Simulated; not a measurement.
# Ca2Si4S10, PBE: a self-consistent calculation at fixed positions

Program: an electronic-structure code (development build), plane waves with its own PAW datasets. The cell is a known structure type with other elements put in, then strained and with its atoms displaced. It was generated, and needn't be a real material.

## Input

Lengths are in Å, energies in eV and positions fractional. Keys for the starting density, mixing and convergence are left out.

```yaml
crystal:
  lattice:
    - [4.008703, 5.133896, -0.032504]
    - [4.18297, -5.269107, 0.045897]
    - [3.513471, -0.000636, -7.566865]
  atoms:
    - { symbol: Ca, position: [0.32397, 0.681055, 0.753627] }
    - { symbol: Ca, position: [0.683412, 0.325103, 0.251541] }
    - { symbol: Si, position: [0.99974, 0.997377, 0.993421] }
    - { symbol: Si, position: [0.005909, 0.999872, 0.493548] }
    - { symbol: Si, position: [0.327929, 0.67206, 0.249421] }
    - { symbol: Si, position: [0.684551, 0.321297, 0.747989] }
    - { symbol: S, position: [0.064401, 0.931591, 0.753563] }
    - { symbol: S, position: [0.926018, 0.055065, 0.248963] }
    - { symbol: S, position: [0.353085, 0.248545, 0.915357] }
    - { symbol: S, position: [0.746972, 0.637737, 0.592606] }
    - { symbol: S, position: [0.655752, 0.754, 0.077937] }
    - { symbol: S, position: [0.241839, 0.351128, 0.404899] }
    - { symbol: S, position: [0.293505, 0.881472, 0.389586] }
    - { symbol: S, position: [0.103981, 0.689566, 0.114155] }
    - { symbol: S, position: [0.688051, 0.116251, 0.599673] }
    - { symbol: S, position: [0.891266, 0.300428, 0.89544] }
kpoints:
  mp_grid: { grid: [3, 3, 3], shift: [0.5, 0.5, 0.0] }
magnetization:
  spin_polarized: false
scf:
  occupations: { method: fermi_dirac }
  lower_state_search: "off"
hamiltonian:
  pseudopotentials: { kind: paw }
  xc: pbe
basis:
  ecutwfc: 420
```

## Result

- Free energy: -15209.8928 eV per cell, -950.6183 eV per atom (its zero depends on the PAW datasets)
- Energy extrapolated to zero smearing: -15209.8899 eV per cell
- Valence electrons: 96
- k-points at the start of the run: 14
- Spin: not polarised

Electrons near each atom are the smooth valence density's integral over a sphere (radii in Å: Ca 1.40, Si 1.40, S 1.32). The spheres may overlap, only waves up to 11 Å⁻¹ are summed, and the values aren't ionic charges.

| Atom | Electrons |
|---|---|
| Ca 1 | 8.41 |
| Ca 2 | 8.42 |
| Si 3 | 3.97 |
| Si 4 | 3.77 |
| Si 5 | 4.38 |
| Si 6 | 4.38 |
| S 7 | 5.59 |
| S 8 | 5.56 |
| S 9 | 5.51 |
| S 10 | 5.52 |
| S 11 | 5.55 |
| S 12 | 5.55 |
| S 13 | 5.58 |
| S 14 | 5.54 |
| S 15 | 5.52 |
| S 16 | 5.56 |

Long-wave Fourier components of the smooth valence density, as its integral over the cell times exp(-iG·r), in electrons:

| h k l | d, Å | Re | Im |
|---|---|---|---|
| 0 0 1 | 7.572 | 0.51 | -0.40 |
| 0 1 0 | 6.153 | 2.94 | 0.22 |
| 1 0 0 | 5.944 | 3.91 | 0.52 |
| 0 1 1 | 5.841 | -6.12 | 0.59 |
| 1 0 1 | 5.732 | 6.38 | -0.84 |
| 1 -1 0 | 5.199 | -2.88 | -0.44 |
| 1 -1 1 | 4.316 | -0.90 | 0.65 |
| 1 -1 -1 | 4.256 | 2.51 | 0.41 |
| 0 1 -1 | 4.138 | 1.42 | 0.21 |
| 1 1 1 | 4.082 | 0.29 | 0.30 |
| 1 0 -1 | 4.047 | -0.96 | 0.83 |
| 0 1 2 | 3.861 | 16.3 | -0.14 |
| 1 0 2 | 3.850 | 16.4 | 1.07 |
| 0 0 2 | 3.786 | -11.0 | 1.00 |

This state isn't known to be the ground state.
